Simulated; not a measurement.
# Nb4O5FK, PBE: a self-consistent calculation at fixed positions

Program: an electronic-structure code (development build), plane waves with its own PAW datasets. The cell is disordered. It was generated, and needn't be a real material.

## Input

Lengths are in Å, energies in eV and positions fractional. Keys for the starting density, mixing and convergence are left out.

```yaml
crystal:
  lattice:
    - [6.150525, -0.565075, -0.433979]
    - [0.150571, 5.22254, 1.141636]
    - [-0.31931, -0.065439, 4.706905]
  atoms:
    - { symbol: Nb, position: [0.241154, 0.113557, 0.453338] }
    - { symbol: Nb, position: [0.840864, 0.052623, 0.087454] }
    - { symbol: O, position: [0.88417, 0.048303, 0.573792] }
    - { symbol: Nb, position: [0.152902, 0.428059, 0.84059] }
    - { symbol: Nb, position: [0.37845, 0.859969, 0.037548] }
    - { symbol: F, position: [0.759824, 0.364582, 0.295395] }
    - { symbol: O, position: [0.023612, 0.70588, 0.072702] }
    - { symbol: O, position: [0.536185, 0.254416, 0.109215] }
    - { symbol: O, position: [0.558893, 0.164886, 0.739031] }
    - { symbol: O, position: [0.319992, 0.545489, 0.425289] }
    - { symbol: K, position: [0.684622, 0.624421, 0.705778] }
kpoints:
  mp_grid: { grid: [3, 4, 4], shift: [0.5, 0.5, 0.0] }
magnetization:
  spin_polarized: false
scf:
  occupations: { method: cold, width: 0.0167 }
  lower_state_search: "off"
hamiltonian:
  pseudopotentials: { kind: paw }
  xc: pbe
basis:
  ecutwfc: 420
```

## Result

- Free energy: -23383.5869 eV per cell, -2125.7806 eV per atom (its zero depends on the PAW datasets)
- Energy extrapolated to zero smearing: -23383.5868 eV per cell
- Valence electrons: 98
- k-points at the start of the run: 24
- Spin: not polarised

Electrons near each atom are the smooth valence density's integral over a sphere (radii in Å: Nb 1.40, O 0.95, F 0.96, K 1.40). The spheres may overlap, only waves up to 11 Å⁻¹ are summed, and the values aren't ionic charges.

| Atom | Electrons |
|---|---|
| Nb 1 | 11.25 |
| Nb 2 | 11.23 |
| O 3 | 5.53 |
| Nb 4 | 11.15 |
| Nb 5 | 11.32 |
| F 6 | 6.69 |
| O 7 | 5.56 |
| O 8 | 5.52 |
| O 9 | 5.58 |
| O 10 | 5.57 |
| K 11 | 8.05 |

Long-wave Fourier components of the smooth valence density, as the integral over the cell of the density times exp(-iG·r), in electrons:

| h k l | d, Å | Re | Im |
|---|---|---|---|
| 1 0 0 | 6.126 | -1.09 | -3.47 |
| 0 1 0 | 5.236 | 6.41 | -11.3 |
| 0 0 1 | 4.590 | 8.71 | -1.80 |
| 1 -1 0 | 4.084 | -4.49 | 2.45 |
| 1 0 -1 | 3.913 | -0.64 | 3.44 |
| 1 1 0 | 3.884 | 4.44 | 4.58 |
| 0 1 1 | 3.830 | 0.35 | 1.95 |
| 1 -1 -1 | 3.474 | -10.2 | -3.28 |
| 1 0 1 | 3.473 | 1.52 | 1.18 |
| 0 1 -1 | 3.167 | 4.37 | 11.7 |
| 2 0 0 | 3.063 | -11.6 | 4.42 |
| 1 1 1 | 3.060 | -2.72 | -4.20 |
| 1 1 -1 | 2.878 | 0.94 | 20.1 |
| 1 -1 1 | 2.752 | -19.6 | 6.66 |

This state isn't known to be the ground state.
